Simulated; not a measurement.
# Ce4Sb4Au4, a composed functional: a self-consistent calculation at fixed positions

Program: an electronic-structure code (development build), plane waves with its own PAW datasets. The cell is strained, with displaced atoms. It was generated, and needn't be a real material.

## Input

Lengths are in Å, energies in eV and positions fractional. Keys for the starting density, mixing and convergence are left out.

```yaml
crystal:
  lattice:
    - [4.741025, 0.025342, -0.016635]
    - [-2.348561, 4.064378, 0.012039]
    - [-0.059972, 0.015494, 17.012778]
  atoms:
    - { symbol: Ce, position: [0.020811, 0.989041, 0.990918] }
    - { symbol: Ce, position: [0.990118, 0.987264, 0.503018] }
    - { symbol: Sb, position: [0.3205, 0.663762, 0.120796] }
    - { symbol: Sb, position: [0.670904, 0.330822, 0.612252] }
    - { symbol: Sb, position: [0.279558, 0.624213, 0.380201] }
    - { symbol: Sb, position: [0.66572, 0.330675, 0.881299] }
    - { symbol: Au, position: [0.682552, 0.318417, 0.163186] }
    - { symbol: Au, position: [0.336083, 0.657444, 0.657215] }
    - { symbol: Au, position: [0.679168, 0.343636, 0.343601] }
    - { symbol: Au, position: [0.320562, 0.662724, 0.832858] }
    - { symbol: Ce, position: [0.017089, 0.009859, 0.246703] }
    - { symbol: Ce, position: [0.011367, 0.990026, 0.747408] }
kpoints:
  mp_grid: { grid: [5, 5, 1], shift: [0.5, 0.0, 0.5] }
magnetization:
  spin_polarized: false
scf:
  occupations: { method: fermi_dirac, width: 0.0552 }
  lower_state_search: "off"
hamiltonian:
  pseudopotentials: { kind: paw }
  xc: { exchange: b88, correlation: none }
basis:
  ecutwfc: 420
```

## Result

- Free energy: -104014.5795 eV per cell, -8667.8816 eV per atom (its zero depends on the PAW datasets)
- Energy extrapolated to zero smearing: -104014.3303 eV per cell
- Valence electrons: 184
- k-points at the start of the run: 13
- Spin: not polarised

Electrons near each atom are the smooth valence density's integral over a sphere (radii in Å: Ce 1.40, Sb 1.40, Au 1.40). The spheres may overlap, only waves up to 11 Å⁻¹ are summed, and the values aren't ionic charges.

| Atom | Electrons |
|---|---|
| Ce 1 | 9.24 |
| Ce 2 | 9.25 |
| Sb 3 | 13.22 |
| Sb 4 | 13.23 |
| Sb 5 | 13.26 |
| Sb 6 | 13.23 |
| Au 7 | 17.95 |
| Au 8 | 17.92 |
| Au 9 | 17.94 |
| Au 10 | 17.92 |
| Ce 11 | 9.31 |
| Ce 12 | 9.32 |

Long-wave Fourier components of the smooth valence density, as its integral over the cell times exp(-iG·r), in electrons:

| h k l | d, Å | Re | Im |
|---|---|---|---|
| 0 0 1 | 17.012 | -2.09 | 0.50 |
| 0 0 2 | 8.506 | -26.3 | -0.22 |
| 0 0 3 | 5.671 | -2.23 | 1.88 |
| 0 0 4 | 4.253 | -52.0 | 0.09 |
| 1 0 0 | 4.118 | -16.3 | -2.57 |
| 1 -1 0 | 4.079 | -28.0 | -1.39 |
| 0 1 0 | 4.077 | -26.7 | -1.82 |
| 1 0 -1 | 4.007 | -17.3 | 2.20 |
| 1 0 1 | 3.997 | 15.9 | -4.37 |
| 1 -1 -1 | 3.973 | 14.3 | -4.39 |
| 0 1 1 | 3.966 | -14.6 | 2.01 |
| 0 1 -1 | 3.963 | 21.9 | -0.62 |
| 1 -1 1 | 3.961 | -16.2 | 2.38 |
| 1 0 -2 | 3.714 | 8.43 | -1.12 |

This state isn't known to be the ground state.
